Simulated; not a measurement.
# F4H2Na2, RPBE: a self-consistent calculation at fixed positions

Program: an electronic-structure code (development build), plane waves with its own PAW datasets. The cell is a crystal's, with a point defect. It was generated, and needn't be a real material.

## Input

Lengths are in Å, energies in eV and positions fractional. Keys for the starting density, mixing and convergence are left out.

```yaml
crystal:
  lattice:
    - [5.11435, 2.991915, -0.050123]
    - [-1.732275, 3.039532, -0.09573]
    - [0.043831, -2.146882, 4.662136]
  atoms:
    - { symbol: F, position: [0.253466, 0.744054, 0.499729] }
    - { symbol: H, position: [0.752215, 0.246823, 0.498901] }
    - { symbol: F, position: [0.207261, 0.634101, 0.255656] }
    - { symbol: F, position: [0.711429, 0.126137, 0.257405] }
    - { symbol: H, position: [0.293599, 0.868438, 0.753354] }
    - { symbol: F, position: [0.785746, 0.365849, 0.742977] }
    - { symbol: Na, position: [0.000166, 0.00552, 0.005062] }
    - { symbol: Na, position: [0.502239, 0.498674, 0.998933] }
kpoints:
  mp_grid: { grid: [3, 6, 4], shift: [0.5, 0.0, 0.0] }
magnetization:
  spin_polarized: false
scf:
  occupations: { method: fermi_dirac, width: 0.107 }
  lower_state_search: "off"
hamiltonian:
  pseudopotentials: { kind: paw }
  xc: rpbe
basis:
  ecutwfc: 420
```

## Result

- Free energy: -6243.6468 eV per cell, -780.4559 eV per atom (its zero depends on the PAW datasets)
- Energy extrapolated to zero smearing: -6243.6468 eV per cell
- Valence electrons: 48
- k-points at the start of the run: 38
- Spin: not polarised

Electrons near each atom are the smooth valence density's integral over a sphere (radii in Å: F 0.96, H 0.66, Na 1.40). The spheres may overlap, only waves up to 11 Å⁻¹ are summed, and the values aren't ionic charges.

| Atom | Electrons |
|---|---|
| F 1 | 7.71 |
| H 2 | 0.98 |
| F 3 | 7.64 |
| F 4 | 6.81 |
| H 5 | 0.79 |
| F 6 | 6.81 |
| Na 7 | 8.39 |
| Na 8 | 8.40 |

Long-wave Fourier components of the smooth valence density, as its integral over the cell times exp(-iG·r), in electrons:

| h k l | d, Å | Re | Im |
|---|---|---|---|
| 1 0 0 | 5.773 | 1.14 | 0.10 |
| 0 0 1 | 4.600 | 7.92 | -5.28 |
| 1 0 -1 | 4.072 | 4.86 | 4.13 |
| 0 1 -1 | 3.328 | -3.36 | -1.09 |
| 1 0 1 | 3.258 | -4.47 | 5.18 |
| 0 1 0 | 3.209 | -3.03 | 0.99 |
| 1 1 -1 | 2.989 | -7.10 | 1.74 |
| 1 -1 0 | 2.905 | -7.26 | 2.49 |
| 2 0 0 | 2.886 | -7.28 | -2.37 |
| 1 -1 1 | 2.788 | 26.8 | 3.30 |
| 2 0 -1 | 2.738 | 26.4 | -3.76 |
| 1 1 0 | 2.715 | 27.0 | 3.59 |
| 0 1 -2 | 2.370 | 2.56 | 6.87 |
| 1 1 -2 | 2.339 | 9.61 | -3.55 |

This state isn't known to be the ground state.
